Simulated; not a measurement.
# ErNiSi, a composed functional: a self-consistent calculation at fixed positions

Program: an electronic-structure code (development build), plane waves with its own PAW datasets. The cell is a known structure type with other elements put in, at an estimated volume. It was generated, and needn't be a real material.

## Input

Lengths are in Å, energies in eV and positions fractional. Keys for the starting density, mixing and convergence are left out.

```yaml
crystal:
  lattice:
    - [0.0, 2.94647994, 2.94647994]
    - [2.94647994, 0.0, 2.94647994]
    - [2.94647994, 2.94647994, 0.0]
  atoms:
    - { symbol: Er, position: [0.5, 0.5, 0.5], spin: 3.0 }
    - { symbol: Ni, position: [0.25, 0.25, 0.25], spin: 2.0 }
    - { symbol: Si, position: [0.0, 0.0, 0.0], spin: 0.0 }
kpoints:
  mp_grid: { grid: [3, 3, 3], shift: [0, 0, 0] }
magnetization:
  spin_polarized: true
scf:
  occupations: { method: fermi_dirac, width: 0.1175 }
hamiltonian:
  pseudopotentials: { kind: paw }
  xc:
    exchange: pbe
    correlation: pbe
    exx: { coeff: 0.243, omega: 0.24 }
basis:
  ecutwfc: 420
```

## Result

The hybrid ran on the mesh above. Its free energy and density were then corrected to a 5×5×5 mesh, by adding the change that a PBE run showed between the two meshes.

- Free energy: -18562.8510 eV per cell, -6187.6170 eV per atom (its zero depends on the PAW datasets)
- Valence electrons: 44
- Spin: collinear
- Total spin moment of the cell: about 3.6 μB

Electrons near each atom are the smooth valence density's integral over a sphere (radii in Å: Er 1.40, Ni 1.38, Si 1.40). The spheres may overlap, only waves up to 11 Å⁻¹ are summed, and the values aren't ionic charges. The spin moments are the program's own, from other spheres that don't overlap.

| Atom | Electrons | Spin moment, μB |
|---|---|---|
| Er 1 | 20.16 | 3.07 |
| Ni 2 | 18.12 | 0.25 |
| Si 3 | 3.52 | 0.13 |

Long-wave Fourier components of the smooth valence density, as the integral over the cell of the density times exp(-iG·r), in electrons:

| h k l | d, Å | Re | Im |
|---|---|---|---|
| 0 0 1 | 3.402 | -14.0 | -14.5 |
| 0 1 0 | 3.402 | -14.0 | -14.5 |
| 1 0 0 | 3.402 | -14.0 | -14.5 |
| 1 1 1 | 3.402 | -14.0 | 14.5 |
| 0 1 1 | 2.946 | 1.63 | 0.00 |
| 1 0 1 | 2.946 | 1.63 | 0.00 |
| 1 1 0 | 2.946 | 1.63 | 0.00 |
| 1 2 1 | 2.083 | 21.4 | 0.00 |
| 2 1 1 | 2.083 | 21.4 | 0.00 |
| 0 1 -1 | 2.083 | 21.4 | 0.00 |
| 1 0 -1 | 2.083 | 21.4 | 0.00 |
| 1 1 2 | 2.083 | 21.4 | 0.00 |
| 1 -1 0 | 2.083 | 21.4 | 0.00 |
| 1 1 -1 | 1.777 | -8.83 | -9.36 |

This state isn't known to be the ground state. The atoms' spin moments are those before the correction to the finer mesh. A hybrid can settle in a wrong state on a partly filled d or f shell, so these values are doubtful.
